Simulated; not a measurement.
# Hg4Cl8Ru4, r2SCAN: a self-consistent calculation at fixed positions

Program: an electronic-structure code (development build), plane waves with its own PAW datasets. The cell is disordered. It was generated, and needn't be a real material.

## Input

Lengths are in Å, energies in eV and positions fractional. Keys for the starting density, mixing and convergence are left out.

```yaml
crystal:
  lattice:
    - [6.857557, -0.147626, -0.925977]
    - [-0.865128, 8.25689, 0.540093]
    - [0.915338, 0.759026, 6.822519]
  atoms:
    - { symbol: Hg, position: [0.426587, 0.854964, 0.287527] }
    - { symbol: Hg, position: [0.098099, 0.011538, 0.083588] }
    - { symbol: Hg, position: [0.92683, 0.511338, 0.824904] }
    - { symbol: Hg, position: [0.517585, 0.262819, 0.839827] }
    - { symbol: Cl, position: [0.403, 0.91601, 0.866442] }
    - { symbol: Cl, position: [0.507681, 0.351007, 0.286581] }
    - { symbol: Cl, position: [0.222063, 0.013573, 0.539482] }
    - { symbol: Cl, position: [0.122801, 0.273094, 0.303155] }
    - { symbol: Ru, position: [0.705346, 0.806655, 0.638733] }
    - { symbol: Ru, position: [0.758171, 0.716348, 0.103813] }
    - { symbol: Ru, position: [0.292905, 0.507135, 0.556144] }
    - { symbol: Ru, position: [0.915082, 0.167186, 0.698574] }
    - { symbol: Cl, position: [0.37856, 0.590635, 0.949537] }
    - { symbol: Cl, position: [0.037585, 0.752373, 0.413361] }
    - { symbol: Cl, position: [0.753875, 0.130592, 0.31088] }
    - { symbol: Cl, position: [0.861894, 0.451518, 0.403317] }
kpoints:
  mp_grid: { grid: [3, 3, 3], shift: [0.0, 0.0, 0.5] }
magnetization:
  spin_polarized: false
scf:
  occupations: { method: fermi_dirac }
  lower_state_search: "off"
hamiltonian:
  pseudopotentials: { kind: paw }
  xc: r2scan
basis:
  ecutwfc: 500
```

## Result

- Free energy: -87526.1952 eV per cell, -5470.3872 eV per atom (its zero depends on the PAW datasets)
- Energy extrapolated to zero smearing: -87525.7537 eV per cell
- Valence electrons: 200
- k-points at the start of the run: 14
- Spin: not polarised

Electrons near each atom are the smooth valence density's integral over a sphere (radii in Å: Hg 1.40, Cl 1.28, Ru 1.40). The spheres may overlap, only waves up to 11 Å⁻¹ are summed, and the values aren't ionic charges.

| Atom | Electrons |
|---|---|
| Hg 1 | 18.46 |
| Hg 2 | 18.46 |
| Hg 3 | 18.44 |
| Hg 4 | 18.41 |
| Cl 5 | 6.13 |
| Cl 6 | 6.06 |
| Cl 7 | 6.16 |
| Cl 8 | 6.11 |
| Ru 9 | 14.43 |
| Ru 10 | 14.45 |
| Ru 11 | 14.43 |
| Ru 12 | 14.45 |
| Cl 13 | 6.10 |
| Cl 14 | 6.15 |
| Cl 15 | 6.11 |
| Cl 16 | 6.12 |

Long-wave Fourier components of the smooth valence density, as its integral over the cell times exp(-iG·r), in electrons:

| h k l | d, Å | Re | Im |
|---|---|---|---|
| 0 1 0 | 8.140 | 4.66 | 6.67 |
| 1 0 0 | 6.859 | 1.99 | 4.69 |
| 0 0 1 | 6.836 | 1.53 | 9.48 |
| 0 1 1 | 5.703 | 26.8 | -22.1 |
| 1 -1 0 | 5.630 | 4.24 | -1.16 |
| 1 1 0 | 4.929 | -7.10 | -16.3 |
| 1 0 1 | 4.887 | -14.6 | 11.8 |
| 0 1 -1 | 4.865 | -13.9 | 19.3 |
| 1 0 -1 | 4.798 | 16.0 | 0.35 |
| 1 -1 -1 | 4.565 | 11.4 | -23.0 |
| 1 1 1 | 4.225 | -19.4 | -15.5 |
| 1 -1 1 | 4.155 | 8.44 | -34.9 |
| 0 2 0 | 4.070 | -0.65 | 7.43 |
| 1 1 -1 | 3.805 | 18.7 | -2.81 |

This state isn't known to be the ground state.
